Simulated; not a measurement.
# YbMn2Sb2, PBE with spin-orbit coupling: a self-consistent calculation at fixed positions

Program: an electronic-structure code (development build), plane waves with its own PAW datasets. The cell is strained, with displaced atoms. It was generated, and needn't be a real material.

## Input

Lengths are in Å, energies in eV and positions fractional. Keys for the starting density, mixing and convergence are left out.

```yaml
crystal:
  lattice:
    - [4.482306, 0.002857, 0.013428]
    - [-2.238679, 3.877144, -0.002777]
    - [0.02209, 0.007479, 7.381615]
  atoms:
    - { symbol: Yb, position: [0.039877, 0.990466, 0.979786] }
    - { symbol: Mn, position: [0.412368, 0.685067, 0.62969] }
    - { symbol: Mn, position: [0.72324, 0.378463, 0.324] }
    - { symbol: Sb, position: [0.308208, 0.648369, 0.270166] }
    - { symbol: Sb, position: [0.670452, 0.35782, 0.701622] }
kpoints:
  mp_grid: { grid: [5, 5, 3], shift: [0.0, 0.0, 0.0] }
magnetization:
  noncollinear: true
  spin_orbit: true
scf:
  occupations: { method: cold, width: 0.1142 }
hamiltonian:
  pseudopotentials: { kind: paw_fr }
  xc: pbe
basis:
  ecutwfc: 420
```

## Result

- Free energy: -34580.2644 eV per cell, -6916.0529 eV per atom (its zero depends on the PAW datasets)
- Energy extrapolated to zero smearing: -34580.2877 eV per cell
- Valence electrons: 84
- k-points at the start of the run: 38
- Spin: spinor wavefunctions, with every site's spin moment under 0.01 μB

Electrons near each atom are the smooth valence density's integral over a sphere (radii in Å: Yb 1.40, Mn 1.40, Sb 1.40). The spheres may overlap, only waves up to 11 Å⁻¹ are summed, and the values aren't ionic charges.

| Atom | Electrons |
|---|---|
| Yb 1 | 21.89 |
| Mn 2 | 14.39 |
| Mn 3 | 14.40 |
| Sb 4 | 13.33 |
| Sb 5 | 13.30 |

Long-wave Fourier components of the smooth valence density, as its integral over the cell times exp(-iG·r), in electrons:

| h k l | d, Å | Re | Im |
|---|---|---|---|
| 0 0 1 | 7.381 | 0.29 | -0.04 |
| 1 0 0 | 3.883 | -2.98 | 0.31 |
| 1 -1 0 | 3.879 | -0.40 | -4.63 |
| 0 1 0 | 3.879 | -7.79 | 4.08 |
| 0 0 2 | 3.691 | -8.58 | -1.05 |
| 1 0 1 | 3.445 | 23.5 | -10.9 |
| 1 -1 1 | 3.439 | 23.5 | 1.14 |
| 0 1 1 | 3.436 | 27.3 | 4.94 |
| 0 1 -1 | 3.431 | 26.1 | -7.42 |
| 1 0 -1 | 3.428 | 28.7 | -2.47 |
| 1 -1 -1 | 3.428 | 21.1 | -15.4 |
| 1 0 2 | 2.683 | 16.0 | 4.57 |
| 1 -1 2 | 2.679 | 35.2 | 0.53 |
| 0 1 2 | 2.676 | 36.6 | 6.95 |

A later search on this cell and these settings reached a state 461 meV per atom lower, so the state above isn't the ground state.
